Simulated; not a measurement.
# Sc2Al2O2C2, PBE: a self-consistent calculation at fixed positions

Program: an electronic-structure code (development build), plane waves with its own PAW datasets. The cell is strained, with displaced atoms. It was generated, and needn't be a real material.

## Input

Lengths are in Å, energies in eV and positions fractional. Keys for the starting density, mixing and convergence are left out.

```yaml
crystal:
  lattice:
    - [1.571, 2.760663, -0.130323]
    - [-1.689988, 2.829361, -0.033956]
    - [-0.257091, -2.155416, 10.234963]
  atoms:
    - { symbol: Sc, position: [0.998974, 0.014821, 0.994094] }
    - { symbol: Sc, position: [0.496952, 0.47367, 0.501554] }
    - { symbol: Al, position: [0.73815, 0.73431, 0.211679] }
    - { symbol: Al, position: [0.23978, 0.268619, 0.774752] }
    - { symbol: O, position: [0.219819, 0.196091, 0.598663] }
    - { symbol: O, position: [0.80004, 0.781129, 0.395494] }
    - { symbol: C, position: [0.608455, 0.642831, 0.852856] }
    - { symbol: C, position: [0.383032, 0.362594, 0.146542] }
kpoints:
  mp_grid: { grid: [7, 6, 2], shift: [0.0, 0.0, 0.0] }
magnetization:
  spin_polarized: false
scf:
  occupations: { method: fermi_dirac }
  lower_state_search: "off"
hamiltonian:
  pseudopotentials: { kind: paw }
  xc: pbe
basis:
  ecutwfc: 420
```

## Result

- Free energy: -6991.4733 eV per cell, -873.9342 eV per atom (its zero depends on the PAW datasets)
- Energy extrapolated to zero smearing: -6991.4661 eV per cell
- Valence electrons: 48
- k-points at the start of the run: 44
- Spin: not polarised

Electrons near each atom are the smooth valence density's integral over a sphere (radii in Å: Sc 1.40, Al 1.40, O 0.95, C 1.06). The spheres may overlap, only waves up to 11 Å⁻¹ are summed, and the values aren't ionic charges.

| Atom | Electrons |
|---|---|
| Sc 1 | 9.87 |
| Sc 2 | 10.01 |
| Al 3 | 3.16 |
| Al 4 | 3.18 |
| O 5 | 5.83 |
| O 6 | 5.77 |
| C 7 | 3.94 |
| C 8 | 3.97 |

Long-wave Fourier components of the smooth valence density, as its integral over the cell times exp(-iG·r), in electrons:

| h k l | d, Å | Re | Im |
|---|---|---|---|
| 0 0 1 | 10.153 | -3.61 | 0.34 |
| 0 0 2 | 5.077 | 15.6 | 0.35 |
| 0 0 3 | 3.384 | -3.04 | 0.98 |
| 0 1 0 | 2.861 | -0.77 | -1.37 |
| 0 1 -1 | 2.807 | 5.36 | -0.10 |
| 1 1 -1 | 2.793 | -0.27 | -1.93 |
| 1 0 -1 | 2.753 | 4.71 | 0.51 |
| 1 0 0 | 2.727 | -1.30 | -0.32 |
| 1 1 0 | 2.715 | 3.42 | 0.46 |
| 0 1 1 | 2.704 | 10.6 | 0.93 |
| 1 1 -2 | 2.671 | 9.37 | 0.13 |
| 1 0 -2 | 2.592 | 11.5 | -1.34 |
| 0 1 -2 | 2.572 | 11.8 | -1.72 |
| 0 0 4 | 2.538 | 0.94 | 0.11 |

This state isn't known to be the ground state.
